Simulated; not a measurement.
# S4NbTaK2, a composed functional: a self-consistent calculation at fixed positions

Program: an electronic-structure code (development build), plane waves with its own PAW datasets. The cell is a crystal's, with a point defect. It was generated, and needn't be a real material.

## Input

Lengths are in Å, energies in eV and positions fractional. Keys for the starting density, mixing and convergence are left out.

```yaml
crystal:
  lattice:
    - [1.833616, 3.14524, 0.010619]
    - [-1.804521, 3.128442, 0.005943]
    - [0.020168, 0.041247, 15.613392]
  atoms:
    - { symbol: S, position: [0.329772, 0.35331, 0.142088] }
    - { symbol: S, position: [0.611557, 0.793633, 0.645983] }
    - { symbol: S, position: [0.39625, 0.290478, 0.364682] }
    - { symbol: S, position: [0.709231, 0.689126, 0.857667] }
    - { symbol: Nb, position: [0.043566, 0.94623, 0.259713] }
    - { symbol: Ta, position: [0.015119, 0.037499, 0.745703] }
    - { symbol: K, position: [0.050983, 0.949432, 0.997938] }
    - { symbol: K, position: [0.060523, 0.899361, 0.505492] }
kpoints:
  mp_grid: { grid: [3, 4, 1], shift: [0, 0, 0] }
magnetization:
  spin_polarized: false
scf:
  occupations: { method: fermi_dirac }
hamiltonian:
  pseudopotentials: { kind: paw }
  xc: { preset: r2scan0, exx: 0.313 }
basis:
  ecutwfc: 500
```

## Result

The hybrid ran on the mesh above. Its free energy and density were then corrected to a 6×6×2 mesh, by adding the change that an r2SCAN run showed between the two meshes.

- Free energy: -21216.7405 eV per cell, -2652.0926 eV per atom (its zero depends on the PAW datasets)
- Valence electrons: 68
- k-points at the start of the run: 7
- Spin: not polarised

Electrons near each atom are the smooth valence density's integral over a sphere (radii in Å: S 1.32, Nb 1.40, Ta 1.40, K 1.40). The spheres may overlap, only waves up to 11 Å⁻¹ are summed, and the values aren't ionic charges.

| Atom | Electrons |
|---|---|
| S 1 | 5.30 |
| S 2 | 5.48 |
| S 3 | 5.39 |
| S 4 | 5.36 |
| Nb 5 | 10.85 |
| Ta 6 | 10.80 |
| K 7 | 7.91 |
| K 8 | 7.93 |

Long-wave Fourier components of the smooth valence density, as its integral over the cell times exp(-iG·r), in electrons:

| h k l | d, Å | Re | Im |
|---|---|---|---|
| 0 0 1 | 15.613 | -1.18 | 0.67 |
| 0 0 2 | 7.807 | -11.4 | 0.57 |
| 0 0 3 | 5.204 | 2.45 | 0.10 |
| 0 0 4 | 3.903 | 14.6 | -0.76 |
| 1 0 0 | 3.160 | 16.9 | -5.81 |
| 1 1 0 | 3.137 | 16.8 | 1.49 |
| 0 1 0 | 3.135 | 19.6 | 5.86 |
| 0 0 5 | 3.123 | -2.70 | 1.02 |
| 1 0 1 | 3.100 | -6.74 | 1.32 |
| 1 0 -1 | 3.094 | 8.78 | -0.10 |
| 1 1 1 | 3.078 | 8.43 | -3.63 |
| 0 1 1 | 3.074 | -5.64 | 0.71 |
| 0 1 -1 | 3.073 | 2.53 | -3.05 |
| 1 1 -1 | 3.072 | -9.24 | 0.68 |

This state isn't known to be the ground state.
